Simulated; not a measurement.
# SnCs2F6, HSE06: a self-consistent calculation at fixed positions

Program: an electronic-structure code (development build), plane waves with its own PAW datasets. The cell is a known structure type with other elements put in, then strained and with its atoms displaced. It was generated, and needn't be a real material.

## Input

Lengths are in Å, energies in eV and positions fractional. Keys for the starting density, mixing and convergence are left out.

```yaml
crystal:
  lattice:
    - [-0.005193, 4.376915, 4.379485]
    - [4.37763, -0.013327, 4.387619]
    - [4.379114, 4.386533, -0.014811]
  atoms:
    - { symbol: Sn, position: [0.010071, 0.009492, 0.000872] }
    - { symbol: Cs, position: [0.261039, 0.209495, 0.257342] }
    - { symbol: Cs, position: [0.742009, 0.750602, 0.732003] }
    - { symbol: F, position: [0.786075, 0.241046, 0.175882] }
    - { symbol: F, position: [0.225388, 0.799193, 0.172159] }
    - { symbol: F, position: [0.202323, 0.772282, 0.864793] }
    - { symbol: F, position: [0.787419, 0.185175, 0.828412] }
    - { symbol: F, position: [0.239015, 0.205425, 0.792534] }
    - { symbol: F, position: [0.753938, 0.802123, 0.225829] }
kpoints:
  mp_grid: { grid: [2, 2, 2], shift: [0, 0, 0] }
magnetization:
  spin_polarized: false
scf:
  occupations: { method: gaussian, width: 0.0119 }
hamiltonian:
  pseudopotentials: { kind: paw }
  xc: hse06
basis:
  ecutwfc: 420
```

## Result

The hybrid ran on the mesh above. Its free energy and density were then corrected to a 4×4×4 mesh, by adding the change that a PBE run showed between the two meshes.

- Free energy: -22231.7624 eV per cell, -2470.1958 eV per atom (its zero depends on the PAW datasets)
- Valence electrons: 74
- k-points at the start of the run: 8
- Spin: not polarised

Electrons near each atom are the smooth valence density's integral over a sphere (radii in Å: Sn 1.40, Cs 1.40, F 0.96). The spheres may overlap, only waves up to 11 Å⁻¹ are summed, and the values aren't ionic charges.

| Atom | Electrons |
|---|---|
| Sn 1 | 15.50 |
| Cs 2 | 6.72 |
| Cs 3 | 6.72 |
| F 4 | 6.88 |
| F 5 | 6.97 |
| F 6 | 7.01 |
| F 7 | 6.92 |
| F 8 | 6.84 |
| F 9 | 6.78 |

Long-wave Fourier components of the smooth valence density, as its integral over the cell times exp(-iG·r), in electrons:

| h k l | d, Å | Re | Im |
|---|---|---|---|
| 0 0 1 | 5.075 | 26.1 | -1.25 |
| 0 1 0 | 5.073 | 22.1 | -0.35 |
| 1 0 0 | 5.061 | 16.6 | -0.58 |
| 1 1 1 | 5.053 | 22.3 | -2.13 |
| 1 1 0 | 4.391 | 13.0 | -2.38 |
| 1 0 1 | 4.388 | 14.7 | -2.07 |
| 0 1 1 | 4.381 | 15.6 | -1.08 |
| 0 1 -1 | 3.112 | 7.20 | 0.28 |
| 1 0 -1 | 3.104 | 7.29 | -3.26 |
| 1 -1 0 | 3.102 | 5.34 | -0.34 |
| 1 1 2 | 3.099 | 12.3 | 0.22 |
| 1 2 1 | 3.099 | 5.75 | 3.36 |
| 2 1 1 | 3.096 | 4.62 | -1.01 |
| 1 1 -1 | 2.652 | 15.8 | -0.21 |

This state isn't known to be the ground state.
